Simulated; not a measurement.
# SrMnO3, a composed functional: a self-consistent calculation at fixed positions

Program: an electronic-structure code (development build), plane waves with its own PAW datasets. The cell is a known structure type with other elements put in, at an estimated volume. It was generated, and needn't be a real material.

## Input

Lengths are in Å, energies in eV and positions fractional. Keys for the starting density, mixing and convergence are left out.

```yaml
crystal:
  lattice:
    - [3.895606, 0.0, 0.0]
    - [0.0, 3.895606, 0.0]
    - [0.0, 0.0, 3.895606]
  atoms:
    - { symbol: Sr, position: [0.0, 0.0, 0.0] }
    - { symbol: Mn, position: [0.5, 0.5, 0.5], spin: 4.5 }
    - { symbol: O, position: [0.5, 0.0, 0.5] }
    - { symbol: O, position: [0.0, 0.5, 0.5] }
    - { symbol: O, position: [0.5, 0.5, 0.0] }
kpoints:
  mp_grid: { grid: [3, 3, 3], shift: [0, 0, 0] }
magnetization:
  spin_polarized: true
scf:
  occupations: { method: fermi_dirac, width: 0.0465 }
hamiltonian:
  pseudopotentials: { kind: paw }
  xc:
    exchange: pbe
    correlation: pbe
    exx: { coeff: 0.207, omega: 0.146 }
basis:
  ecutwfc: 420
```

## Result

The hybrid ran on the mesh above. Its free energy and density were then corrected to a 5×5×5 mesh, by adding the change that a PBE run showed between the two meshes.

- Free energy: -9149.6174 eV per cell, -1829.9235 eV per atom (its zero depends on the PAW datasets)
- Valence electrons: 43
- Spin: collinear
- Total spin moment of the cell: about 3.3 μB

Electrons near each atom are the smooth valence density's integral over a sphere (radii in Å: Sr 1.40, Mn 1.40, O 0.95). The spheres may overlap, only waves up to 11 Å⁻¹ are summed, and the values aren't ionic charges. The spin moments are the program's own, from other spheres that don't overlap.

| Atom | Electrons | Spin moment, μB |
|---|---|---|
| Sr 1 | 8.04 | 0.00 |
| Mn 2 | 15.28 | 2.73 |
| O 3 | 5.70 | 0.08 |
| O 4 | 5.70 | 0.12 |
| O 5 | 5.70 | 0.10 |

Long-wave Fourier components of the smooth valence density, as its integral over the cell times exp(-iG·r), in electrons:

| h k l | d, Å | Re | Im |
|---|---|---|---|
| 0 0 1 | 3.896 | -10.6 | 0.00 |
| 0 1 0 | 3.896 | -10.6 | 0.00 |
| 1 0 0 | 3.896 | -10.6 | 0.00 |
| 0 1 1 | 2.755 | 9.46 | 0.00 |
| 0 1 -1 | 2.755 | 9.48 | 0.00 |
| 1 0 1 | 2.755 | 9.47 | 0.00 |
| 1 0 -1 | 2.755 | 9.47 | 0.00 |
| 1 1 0 | 2.755 | 9.47 | 0.00 |
| 1 -1 0 | 2.755 | 9.47 | 0.00 |
| 1 1 1 | 2.249 | 5.26 | 0.00 |
| 1 1 -1 | 2.249 | 5.28 | 0.00 |
| 1 -1 1 | 2.249 | 5.28 | 0.00 |
| 1 -1 -1 | 2.249 | 5.26 | 0.00 |
| 0 0 2 | 1.948 | 18.0 | 0.00 |

This state isn't known to be the ground state.
